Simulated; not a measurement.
# NbCrF6, PBE +U: a self-consistent calculation at fixed positions

Program: an electronic-structure code (development build), plane waves with its own PAW datasets. The cell matches entry 4030623 of the Crystallography Open Database, at 0.980 times its volume per atom.

## Input

Lengths are in Å, energies in eV and positions fractional. Keys for the starting density, mixing and convergence are left out.

```yaml
crystal:
  lattice:
    - [0.0, 5.503672, 0.0]
    - [5.503672, 0.0, 0.0]
    - [2.751836, 2.751836, -4.198634]
  atoms:
    - { symbol: Nb, position: [0.0, 0.0, 0.0], spin: 1.0 }
    - { symbol: Cr, position: [0.5, 0.5, 0.0], spin: -3.0 }
    - { symbol: F, position: [0.244, 0.244, 0.0] }
    - { symbol: F, position: [0.244, 0.756, 0.0] }
    - { symbol: F, position: [0.756, 0.756, 0.0] }
    - { symbol: F, position: [0.756, 0.244, 0.0] }
    - { symbol: F, position: [0.216, 0.216, 0.568] }
    - { symbol: F, position: [0.784, 0.784, 0.432] }
kpoints:
  mp_grid: { grid: [4, 4, 4], shift: [0.0, 0.0, 0.5] }
magnetization:
  spin_polarized: true
  magnetic_field: -2.52
scf:
  occupations: { method: fermi_dirac }
hamiltonian:
  pseudopotentials: { kind: paw }
  xc: pbe
  hubbard:
    projectors: all-electron-ortho-atomic
    sites:
      - { species: Cr, l: d, u_eff: 3.81 }
      - { species: Nb, l: d, u_eff: 1.95 }
basis:
  ecutwfc: 420
```

## Result

- Free energy: -12781.3382 eV per cell, -1597.6673 eV per atom (its zero depends on the PAW datasets)
- Energy extrapolated to zero smearing: -12781.3343 eV per cell
- Valence electrons: 69
- k-points at the start of the run: 32 (the crystal's symmetry wasn't imposed)
- Spin: collinear
- Total spin moment of the cell: about -3.0 μB

Electrons near each atom are the smooth valence density's integral over a sphere (radii in Å: Nb 1.40, Cr 1.40, F 0.96). The spheres may overlap, only waves up to 11 Å⁻¹ are summed, and the values aren't ionic charges. The spin moments are the program's own, from other spheres that don't overlap.

| Atom | Electrons | Spin moment, μB |
|---|---|---|
| Nb 1 | 12.95 | 0.38 |
| Cr 2 | 13.28 | -3.11 |
| F 3 | 6.82 | 0.03 |
| F 4 | 6.82 | 0.03 |
| F 5 | 6.82 | 0.03 |
| F 6 | 6.82 | 0.03 |
| F 7 | 6.81 | -0.02 |
| F 8 | 6.81 | -0.02 |

Long-wave Fourier components of the smooth valence density, as its integral over the cell times exp(-iG·r), in electrons:

| h k l | d, Å | Re | Im |
|---|---|---|---|
| 0 1 0 | 4.603 | 1.59 | 0.00 |
| 0 1 1 | 4.603 | 1.59 | 0.00 |
| 1 0 0 | 4.603 | 1.59 | 0.00 |
| 1 0 1 | 4.603 | 1.59 | 0.00 |
| 0 0 1 | 4.199 | 33.3 | 0.00 |
| 1 1 1 | 3.892 | 31.1 | 0.00 |
| 1 -1 0 | 3.892 | 31.1 | 0.00 |
| 1 1 0 | 2.854 | 5.68 | 0.00 |
| 1 1 2 | 2.854 | 5.68 | 0.00 |
| 1 -1 1 | 2.854 | 5.68 | 0.00 |
| 1 -1 -1 | 2.854 | 5.68 | 0.00 |
| 0 2 1 | 2.752 | 4.51 | 0.00 |
| 2 0 1 | 2.752 | 4.51 | 0.00 |
| 0 1 2 | 2.495 | -7.83 | 0.00 |

This state isn't known to be the ground state.
